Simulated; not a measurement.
# BaEr2NiO7N2Ag2C2, PBE: a self-consistent calculation at fixed positions

Program: an electronic-structure code (development build), plane waves with its own PAW datasets. The cell is a stack of two films. It was generated, and needn't be a real material.

## Input

Lengths are in Å, energies in eV and positions fractional. Keys for the starting density, mixing and convergence are left out.

```yaml
crystal:
  lattice:
    - [3.61981, -0.058059, -0.039279]
    - [0.852325, 5.807935, 0.098586]
    - [-0.126009, 0.212112, 11.90758]
  atoms:
    - { symbol: Ba, position: [0.115131, 0.076828, 0.398584] }
    - { symbol: Er, position: [0.385555, 0.550342, 0.249639] }
    - { symbol: Er, position: [0.062202, 0.187295, 0.048063] }
    - { symbol: Ni, position: [0.725408, 0.8726, 0.147814] }
    - { symbol: O, position: [0.443964, 0.420756, 0.452563] }
    - { symbol: O, position: [0.559017, 0.206408, 0.196232] }
    - { symbol: O, position: [0.789446, 0.735792, 0.344385] }
    - { symbol: O, position: [0.888099, 0.538773, 0.102797] }
    - { symbol: O, position: [0.222186, 0.874154, 0.147041] }
    - { symbol: "N", position: [0.83477, 0.661821, 0.565503] }
    - { symbol: "N", position: [0.392138, 0.087136, 0.810823] }
    - { symbol: Ag, position: [0.618645, 0.873581, 0.931055] }
    - { symbol: Ag, position: [0.612163, 0.875112, 0.689299] }
    - { symbol: O, position: [0.059609, 0.253287, 0.569006] }
    - { symbol: O, position: [0.172782, 0.506606, 0.811699] }
    - { symbol: C, position: [0.939968, 0.45631, 0.570178] }
    - { symbol: C, position: [0.290514, 0.296376, 0.813719] }
kpoints:
  mp_grid: { grid: [5, 3, 2], shift: [0.0, 0.5, 0.5] }
magnetization:
  spin_polarized: false
scf:
  occupations: { method: fermi_dirac }
  lower_state_search: "off"
hamiltonian:
  pseudopotentials: { kind: paw }
  xc: pbe
basis:
  ecutwfc: 420
```

## Result

- Free energy: -56382.0757 eV per cell, -3316.5927 eV per atom (its zero depends on the PAW datasets)
- Energy extrapolated to zero smearing: -56381.4472 eV per cell
- Valence electrons: 170
- k-points at the start of the run: 15
- Spin: not polarised

Electrons near each atom are the smooth valence density's integral over a sphere (radii in Å: Ba 1.40, Er 1.40, Ni 1.38, O 0.95, N 1.02, Ag 1.40, C 1.06). The spheres may overlap, only waves up to 11 Å⁻¹ are summed, and the values aren't ionic charges.

| Atom | Electrons |
|---|---|
| Ba 1 | 7.46 |
| Er 2 | 20.16 |
| Er 3 | 20.21 |
| Ni 4 | 18.50 |
| O 5 | 5.44 |
| O 6 | 5.61 |
| O 7 | 5.53 |
| O 8 | 5.58 |
| O 9 | 5.81 |
| N 10 | 5.28 |
| N 11 | 5.39 |
| Ag 12 | 18.20 |
| Ag 13 | 18.12 |
| O 14 | 6.02 |
| O 15 | 5.84 |
| C 16 | 5.40 |
| C 17 | 5.20 |

Long-wave Fourier components of the smooth valence density, as its integral over the cell times exp(-iG·r), in electrons:

| h k l | d, Å | Re | Im |
|---|---|---|---|
| 0 0 1 | 11.900 | 26.7 | -23.3 |
| 0 0 2 | 5.950 | -9.71 | -25.6 |
| 0 1 0 | 5.818 | 16.8 | 15.7 |
| 0 1 1 | 5.303 | 23.5 | 15.3 |
| 0 1 -1 | 5.154 | 21.4 | -13.7 |
| 0 1 2 | 4.237 | 13.3 | -31.1 |
| 0 1 -2 | 4.087 | 7.98 | -12.7 |
| 0 0 3 | 3.966 | -7.80 | -1.03 |
| 1 0 0 | 3.589 | -13.0 | 9.93 |
| 1 0 -1 | 3.461 | 6.38 | 6.31 |
| 1 0 1 | 3.412 | -2.13 | 1.37 |
| 0 1 3 | 3.334 | -4.94 | -14.3 |
| 1 1 0 | 3.249 | -38.6 | -3.13 |
| 0 1 -3 | 3.224 | 24.5 | 19.4 |

This state isn't known to be the ground state.
